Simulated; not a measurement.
# Fe4Al8O16, r2SCAN: a self-consistent calculation at fixed positions

Program: an electronic-structure code (development build), plane waves with its own PAW datasets. The cell is a slab in vacuum. It was generated, and needn't be a real material.

## Input

Lengths are in Å, energies in eV and positions fractional. Keys for the starting density, mixing and convergence are left out.

```yaml
crystal:
  lattice:
    - [5.746313, 0.0, 0.0]
    - [-2.884631, -4.989432, 0.0]
    - [0.0, 0.0, 25.89460836]
  atoms:
    - { symbol: Fe, position: [0.180074, 0.278254, 0.41940114], spin: 4.0 }
    - { symbol: Fe, position: [0.849723, 0.618307, 0.58912177], spin: -4.0 }
    - { symbol: Fe, position: [0.511872, 0.967641, 0.3805713], spin: 4.0 }
    - { symbol: Fe, position: [0.192081, 0.244125, 0.55354407], spin: -4.0 }
    - { symbol: Al, position: [0.199792, 0.800719, 0.4864326] }
    - { symbol: Al, position: [0.867562, 0.115262, 0.67174634] }
    - { symbol: Al, position: [0.680595, 0.805378, 0.50016794] }
    - { symbol: Al, position: [0.349601, 0.136999, 0.65822353] }
    - { symbol: Al, position: [0.684404, 0.293546, 0.48578501] }
    - { symbol: Al, position: [0.352251, 0.64304, 0.66393353] }
    - { symbol: Al, position: [0.83988, 0.640393, 0.39671783] }
    - { symbol: Al, position: [0.536067, 0.966045, 0.57600652] }
    - { symbol: O, position: [0.560508, 0.529174, 0.445805] }
    - { symbol: O, position: [0.288856, 0.878684, 0.62973604] }
    - { symbol: O, position: [0.698453, 0.738123, 0.33781589] }
    - { symbol: O, position: [0.406903, 0.149988, 0.53194425] }
    - { symbol: O, position: [0.007704, 0.928611, 0.44458316] }
    - { symbol: O, position: [0.735619, 0.269036, 0.62762489] }
    - { symbol: O, position: [0.506095, 0.979027, 0.46226574] }
    - { symbol: O, position: [0.16317, 0.302421, 0.63551938] }
    - { symbol: O, position: [0.062088, 0.521489, 0.44066175] }
    - { symbol: O, position: [0.697173, 0.810591, 0.62416522] }
    - { symbol: O, position: [0.153045, 0.778643, 0.34440519] }
    - { symbol: O, position: [0.828731, 0.140932, 0.52891047] }
    - { symbol: O, position: [0.194492, 0.286467, 0.32825366] }
    - { symbol: O, position: [0.886684, 0.621545, 0.52354386] }
    - { symbol: O, position: [0.745608, 0.340318, 0.34300915] }
    - { symbol: O, position: [0.402491, 0.74659, 0.52719772] }
kpoints:
  mp_grid: { grid: [4, 4, 1], shift: [0.5, 0.5, 0.0] }
magnetization:
  spin_polarized: true
scf:
  occupations: { method: fermi_dirac }
hamiltonian:
  pseudopotentials: { kind: paw }
  xc: r2scan
efield:
  axis: 3
  dipole_correction: true
  amplitude: -0.148
basis:
  ecutwfc: 500
```

## Result

- Free energy: -31365.9258 eV per cell, -1120.2116 eV per atom (its zero depends on the PAW datasets)
- Energy extrapolated to zero smearing: -31365.8485 eV per cell
- Valence electrons: 184
- k-points at the start of the run: 8
- Spin: collinear
- Total spin moment of the cell: about 5.4 μB

Electrons near each atom are the smooth valence density's integral over a sphere (radii in Å: Fe 1.40, Al 1.40, O 0.95). The spheres may overlap, only waves up to 11 Å⁻¹ are summed, and the values aren't ionic charges. The spin moments are the program's own, from other spheres that don't overlap.

| Atom | Electrons | Spin moment, μB |
|---|---|---|
| Fe 1 | 15.59 | 3.41 |
| Fe 2 | 16.19 | -2.85 |
| Fe 3 | 15.06 | 3.58 |
| Fe 4 | 16.24 | -2.69 |
| Al 5 | 5.15 | 0.00 |
| Al 6 | 3.20 | 0.00 |
| Al 7 | 4.25 | 0.00 |
| Al 8 | 3.93 | 0.00 |
| Al 9 | 4.20 | 0.00 |
| Al 10 | 2.92 | 0.00 |
| Al 11 | 3.16 | -0.01 |
| Al 12 | 4.28 | 0.00 |
| O 13 | 5.83 | 0.06 |
| O 14 | 6.06 | -0.01 |
| O 15 | 5.36 | 0.89 |
| O 16 | 6.03 | -0.10 |
| O 17 | 5.88 | 0.09 |
| O 18 | 5.83 | -0.05 |
| O 19 | 6.08 | 0.03 |
| O 20 | 5.92 | -0.02 |
| O 21 | 5.84 | 0.09 |
| O 22 | 5.83 | -0.05 |
| O 23 | 5.43 | 0.81 |
| O 24 | 5.96 | -0.04 |
| O 25 | 5.10 | 1.62 |
| O 26 | 6.00 | -0.07 |
| O 27 | 5.39 | 0.83 |
| O 28 | 6.16 | -0.01 |

Long-wave Fourier components of the smooth valence density, as its integral over the cell times exp(-iG·r), in electrons:

| h k l | d, Å | Re | Im |
|---|---|---|---|
| 0 0 1 | 25.895 | -147 | -4.70 |
| 0 0 2 | 12.947 | 63.7 | 2.83 |
| 0 0 3 | 8.632 | 10.5 | 5.85 |
| 0 0 4 | 6.474 | -38.7 | -13.8 |
| 0 0 5 | 5.179 | 26.1 | 12.6 |
| 0 1 0 | 4.989 | 5.99 | -8.50 |
| 1 -1 0 | 4.985 | 3.05 | 0.80 |
| 1 0 0 | 4.975 | 2.84 | -7.68 |
| 0 1 1 | 4.899 | -4.14 | 3.91 |
| 0 1 -1 | 4.899 | -4.55 | 11.4 |
| 1 -1 1 | 4.895 | 0.51 | 3.88 |
| 1 -1 -1 | 4.895 | -8.17 | -3.49 |
| 1 0 1 | 4.885 | -8.22 | 13.4 |
| 1 0 -1 | 4.885 | 1.94 | 1.09 |

This state isn't known to be the ground state.
